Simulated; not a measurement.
# Sr2S2H2, r2SCAN: a self-consistent calculation at fixed positions

Program: an electronic-structure code (development build), plane waves with its own PAW datasets. The cell is a known structure type with other elements put in, then strained and with its atoms displaced. It was generated, and needn't be a real material.

## Input

Lengths are in Å, energies in eV and positions fractional. Keys for the starting density, mixing and convergence are left out.

```yaml
crystal:
  lattice:
    - [-7.529839, 0.014169, 0.125517]
    - [-0.049748, -3.148872, 3.088606]
    - [-0.062679, 3.370679, 3.314579]
  atoms:
    - { symbol: Sr, position: [0.511573, 0.492729, 0.504761] }
    - { symbol: Sr, position: [7.2e-05, 0.521117, 0.516021] }
    - { symbol: S, position: [0.256128, 0.482495, 0.982271] }
    - { symbol: S, position: [0.758173, 0.000152, 0.454379] }
    - { symbol: H, position: [0.762283, 0.000127, 0.124462] }
    - { symbol: H, position: [0.241095, 0.124962, 0.978579] }
kpoints:
  mp_grid: { grid: [3, 4, 4], shift: [0.5, 0.0, 0.5] }
magnetization:
  spin_polarized: false
scf:
  occupations: { method: fermi_dirac }
  lower_state_search: "off"
hamiltonian:
  pseudopotentials: { kind: paw }
  xc: r2scan
basis:
  ecutwfc: 500
```

## Result

- Free energy: -8957.7866 eV per cell, -1492.9644 eV per atom (its zero depends on the PAW datasets)
- Energy extrapolated to zero smearing: -8957.7335 eV per cell
- Valence electrons: 34
- k-points at the start of the run: 24
- Spin: not polarised

Electrons near each atom are the smooth valence density's integral over a sphere (radii in Å: Sr 1.40, S 1.32, H 0.66). The spheres may overlap, only waves up to 11 Å⁻¹ are summed, and the values aren't ionic charges.

| Atom | Electrons |
|---|---|
| Sr 1 | 8.02 |
| Sr 2 | 8.02 |
| S 3 | 5.36 |
| S 4 | 5.47 |
| H 5 | 0.61 |
| H 6 | 0.59 |

Long-wave Fourier components of the smooth valence density, as its integral over the cell times exp(-iG·r), in electrons:

| h k l | d, Å | Re | Im |
|---|---|---|---|
| 1 0 0 | 7.527 | 0.22 | 0.63 |
| 0 0 1 | 4.725 | -12.0 | -0.23 |
| 0 1 0 | 4.409 | -11.5 | -0.41 |
| 1 0 1 | 4.051 | 1.87 | -7.97 |
| 1 0 -1 | 3.955 | -2.32 | -8.43 |
| 1 1 0 | 3.842 | -0.42 | 8.33 |
| 1 -1 0 | 3.768 | 1.31 | 6.11 |
| 2 0 0 | 3.763 | 2.68 | -0.15 |
| 0 1 -1 | 3.254 | 5.07 | 1.01 |
| 0 1 1 | 3.195 | 5.12 | -3.39 |
| 1 -1 1 | 2.989 | 1.71 | 1.00 |
| 1 1 -1 | 2.985 | -1.62 | 0.09 |
| 2 0 1 | 2.983 | -10.1 | 1.97 |
| 1 1 1 | 2.977 | 0.10 | -0.84 |

This state isn't known to be the ground state.
